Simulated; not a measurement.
# Tl10, PBE: a self-consistent calculation at fixed positions

Program: an electronic-structure code (development build), plane waves with its own PAW datasets. The system is an isolated atom, molecule or cluster in a periodic box.

## Input

Lengths are in Å, energies in eV and positions fractional. Keys for the starting density, mixing and convergence are left out.

```yaml
crystal:
  lattice:
    - [13.250399, 0.0, 0.0]
    - [0.0, 12.71767, 0.0]
    - [0.0, 0.0, 12.383757]
  atoms:
    - { symbol: Tl, position: [0.513276092, 0.47387966, 0.549710427] }
    - { symbol: Tl, position: [0.732488753, 0.555263809, 0.649494707] }
    - { symbol: Tl, position: [0.38568143, 0.278717006, 0.447869492] }
    - { symbol: Tl, position: [0.633265524, 0.285226446, 0.412272919] }
    - { symbol: Tl, position: [0.419070321, 0.295013813, 0.713767731] }
    - { symbol: Tl, position: [0.6666654, 0.306250436, 0.67799396] }
    - { symbol: Tl, position: [0.480113915, 0.453747272, 0.286232269] }
    - { symbol: Tl, position: [0.267511247, 0.460817, 0.587077769] }
    - { symbol: Tl, position: [0.580160396, 0.721282994, 0.521134983] }
    - { symbol: Tl, position: [0.395527367, 0.659637829, 0.688853135] }
kpoints:
  mp_grid: { grid: [1, 1, 1], shift: [0.0, 0.0, 0.0] }
magnetization:
  spin_polarized: false
scf:
  occupations: { method: fermi_dirac }
  lower_state_search: "off"
hamiltonian:
  pseudopotentials: { kind: paw }
  xc: pbe
basis:
  ecutwfc: 420
```

## Result

- Free energy: -114435.4054 eV per cell, -11443.5405 eV per atom (its zero depends on the PAW datasets)
- Energy extrapolated to zero smearing: -114435.1763 eV per cell
- Valence electrons: 130
- k-points at the start of the run: 1
- Spin: not polarised

Electrons near each atom are the smooth valence density's integral over a sphere (radii in Å: Tl 1.40). The spheres may overlap, only waves up to 11 Å⁻¹ are summed, and the values aren't ionic charges.

| Atom | Electrons |
|---|---|
| Tl 1 | 11.30 |
| Tl 2 | 11.18 |
| Tl 3 | 11.22 |
| Tl 4 | 11.19 |
| Tl 5 | 11.19 |
| Tl 6 | 11.18 |
| Tl 7 | 11.18 |
| Tl 8 | 11.20 |
| Tl 9 | 11.18 |
| Tl 10 | 11.17 |

Long-wave Fourier components of the smooth valence density, as its integral over the cell times exp(-iG·r), in electrons:

| h k l | d, Å | Re | Im |
|---|---|---|---|
| 1 0 0 | 13.250 | -83.4 | 3.67 |
| 0 1 0 | 12.718 | -69.7 | -29.8 |
| 0 0 1 | 12.384 | -80.3 | 34.2 |
| 1 1 0 | 9.175 | 39.5 | 20.6 |
| 1 -1 0 | 9.175 | 42.8 | -18.2 |
| 1 0 1 | 9.047 | 49.6 | -16.3 |
| 1 0 -1 | 9.047 | 51.0 | 8.75 |
| 0 1 1 | 8.872 | 37.8 | -2.89 |
| 0 1 -1 | 8.872 | 45.7 | 34.7 |
| 1 1 1 | 7.372 | -12.5 | -6.17 |
| 1 1 -1 | 7.372 | -24.1 | -14.6 |
| 1 -1 1 | 7.372 | -29.5 | 7.93 |
| 1 -1 -1 | 7.372 | -26.7 | 6.79 |
| 2 0 0 | 6.625 | 9.69 | 2.00 |

This state isn't known to be the ground state.
